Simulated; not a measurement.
# Ge3Mg6, r2SCAN: a self-consistent calculation at fixed positions

Program: an electronic-structure code (development build), plane waves with its own PAW datasets. The cell is a slab in vacuum. It was generated, and needn't be a real material.

## Input

Lengths are in Å, energies in eV and positions fractional. Keys for the starting density, mixing and convergence are left out.

```yaml
crystal:
  lattice:
    - [4.471675, 0.0, 0.0]
    - [2.265845, 3.855857, 0.0]
    - [0.0, 0.0, 20.99488]
  atoms:
    - { symbol: Ge, position: [0.143876, 0.1566, 0.087073] }
    - { symbol: Ge, position: [0.412112, 0.42777, 0.255434] }
    - { symbol: Ge, position: [0.886491, 0.780801, 0.427578] }
    - { symbol: Mg, position: [0.471101, 0.489315, 0.131256] }
    - { symbol: Mg, position: [0.858842, 0.785114, 0.310842] }
    - { symbol: Mg, position: [0.203152, 0.170943, 0.465839] }
    - { symbol: Mg, position: [0.8867, 0.780528, 0.035832] }
    - { symbol: Mg, position: [0.080675, 0.125406, 0.216104] }
    - { symbol: Mg, position: [0.485313, 0.442307, 0.380638] }
kpoints:
  mp_grid: { grid: [5, 5, 1], shift: [0.0, 0.0, 0.0] }
magnetization:
  spin_polarized: false
scf:
  occupations: { method: fermi_dirac }
  lower_state_search: "off"
hamiltonian:
  pseudopotentials: { kind: paw }
  xc: r2scan
basis:
  ecutwfc: 500
```

## Result

- Free energy: -24467.3904 eV per cell, -2718.5989 eV per atom (its zero depends on the PAW datasets)
- Energy extrapolated to zero smearing: -24467.3825 eV per cell
- Valence electrons: 102
- k-points at the start of the run: 13
- Spin: not polarised

Electrons near each atom are the smooth valence density's integral over a sphere (radii in Å: Ge 1.40, Mg 1.40). The spheres may overlap, only waves up to 11 Å⁻¹ are summed, and the values aren't ionic charges.

| Atom | Electrons |
|---|---|
| Ge 1 | 13.08 |
| Ge 2 | 13.24 |
| Ge 3 | 13.22 |
| Mg 4 | 8.97 |
| Mg 5 | 9.11 |
| Mg 6 | 8.87 |
| Mg 7 | 8.80 |
| Mg 8 | 8.98 |
| Mg 9 | 9.07 |

Long-wave Fourier components of the smooth valence density, as its integral over the cell times exp(-iG·r), in electrons:

| h k l | d, Å | Re | Im |
|---|---|---|---|
| 0 0 1 | 20.995 | -3.22 | -64.4 |
| 0 0 2 | 10.497 | 2.61 | 2.06 |
| 0 0 3 | 6.998 | -0.98 | -25.8 |
| 0 0 4 | 5.249 | 1.94 | 0.37 |
| 0 0 5 | 4.199 | -3.91 | -29.1 |
| 1 1 0 | 3.881 | -0.38 | 13.8 |
| 0 1 0 | 3.856 | -4.48 | -3.63 |
| 1 0 0 | 3.855 | 10.2 | -9.53 |
| 1 1 1 | 3.817 | 16.2 | -18.9 |
| 1 1 -1 | 3.817 | -4.94 | -3.69 |
| 0 1 1 | 3.792 | -3.10 | 2.49 |
| 0 1 -1 | 3.792 | 7.35 | -14.4 |
| 1 0 1 | 3.792 | -5.03 | -5.10 |
| 1 0 -1 | 3.792 | 9.44 | -5.22 |

This state isn't known to be the ground state.
